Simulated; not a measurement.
# Ce2Cu6P5, PBE: a self-consistent calculation at fixed positions

Program: an electronic-structure code (development build), plane waves with its own PAW datasets. The cell is a known structure type with other elements put in, then strained and with its atoms displaced. It was generated, and needn't be a real material.

## Input

Lengths are in Å, energies in eV and positions fractional. Keys for the starting density, mixing and convergence are left out.

```yaml
crystal:
  lattice:
    - [0.070365, 4.057667, 0.034929]
    - [4.107091, 0.070365, 0.031955]
    - [1.993048, 1.959431, -12.3926]
  atoms:
    - { symbol: Ce, position: [0.343165, 0.374147, 0.312918] }
    - { symbol: Ce, position: [0.623839, 0.582651, 0.684657] }
    - { symbol: Cu, position: [0.103877, 0.496845, 0.896963] }
    - { symbol: Cu, position: [0.444717, 0.026492, 0.883947] }
    - { symbol: Cu, position: [0.916105, 0.44027, 0.101623] }
    - { symbol: Cu, position: [0.495039, 0.947053, 0.10114] }
    - { symbol: Cu, position: [0.740895, 0.228322, 0.496374] }
    - { symbol: Cu, position: [0.29309, 0.781885, 0.499336] }
    - { symbol: P, position: [0.497468, 0.443121, 0.986971] }
    - { symbol: P, position: [0.09575, 0.084716, 0.795289] }
    - { symbol: P, position: [0.874622, 0.870396, 0.218182] }
    - { symbol: P, position: [0.198469, 0.196164, 0.595704] }
    - { symbol: P, position: [0.744165, 0.797156, 0.40812] }
kpoints:
  mp_grid: { grid: [5, 5, 2], shift: [0.5, 0.5, 0.0] }
magnetization:
  spin_polarized: false
scf:
  occupations: { method: fermi_dirac }
  lower_state_search: "off"
hamiltonian:
  pseudopotentials: { kind: paw }
  xc: pbe
basis:
  ecutwfc: 420
```

## Result

- Free energy: -56685.1223 eV per cell, -4360.3940 eV per atom (its zero depends on the PAW datasets)
- Energy extrapolated to zero smearing: -56684.8881 eV per cell
- Valence electrons: 163
- k-points at the start of the run: 26
- Spin: not polarised

Electrons near each atom are the smooth valence density's integral over a sphere (radii in Å: Ce 1.40, Cu 1.40, P 1.39). The spheres may overlap, only waves up to 11 Å⁻¹ are summed, and the values aren't ionic charges.

| Atom | Electrons |
|---|---|
| Ce 1 | 9.39 |
| Ce 2 | 9.38 |
| Cu 3 | 19.05 |
| Cu 4 | 19.16 |
| Cu 5 | 18.61 |
| Cu 6 | 18.66 |
| Cu 7 | 18.99 |
| Cu 8 | 19.19 |
| P 9 | 4.98 |
| P 10 | 5.22 |
| P 11 | 4.67 |
| P 12 | 4.85 |
| P 13 | 5.18 |

Long-wave Fourier components of the smooth valence density, as its integral over the cell times exp(-iG·r), in electrons:

| h k l | d, Å | Re | Im |
|---|---|---|---|
| 0 0 1 | 12.424 | 11.8 | 1.30 |
| 0 0 2 | 6.212 | 39.6 | 2.67 |
| 0 0 3 | 4.141 | -45.6 | -2.13 |
| 0 1 0 | 4.060 | -1.81 | -5.70 |
| 0 1 1 | 4.040 | -4.72 | -3.13 |
| 1 0 0 | 4.013 | -16.1 | -7.56 |
| 1 0 1 | 3.992 | 14.9 | -7.77 |
| 0 1 -1 | 3.700 | -5.28 | -3.08 |
| 1 0 -1 | 3.666 | -8.12 | -4.83 |
| 0 1 2 | 3.656 | 9.57 | 0.00 |
| 1 0 2 | 3.619 | 20.3 | -0.92 |
| 0 1 -2 | 3.188 | -0.69 | -1.84 |
| 1 0 -2 | 3.168 | -27.0 | 0.50 |
| 0 1 3 | 3.142 | -13.9 | -2.50 |

This state isn't known to be the ground state.
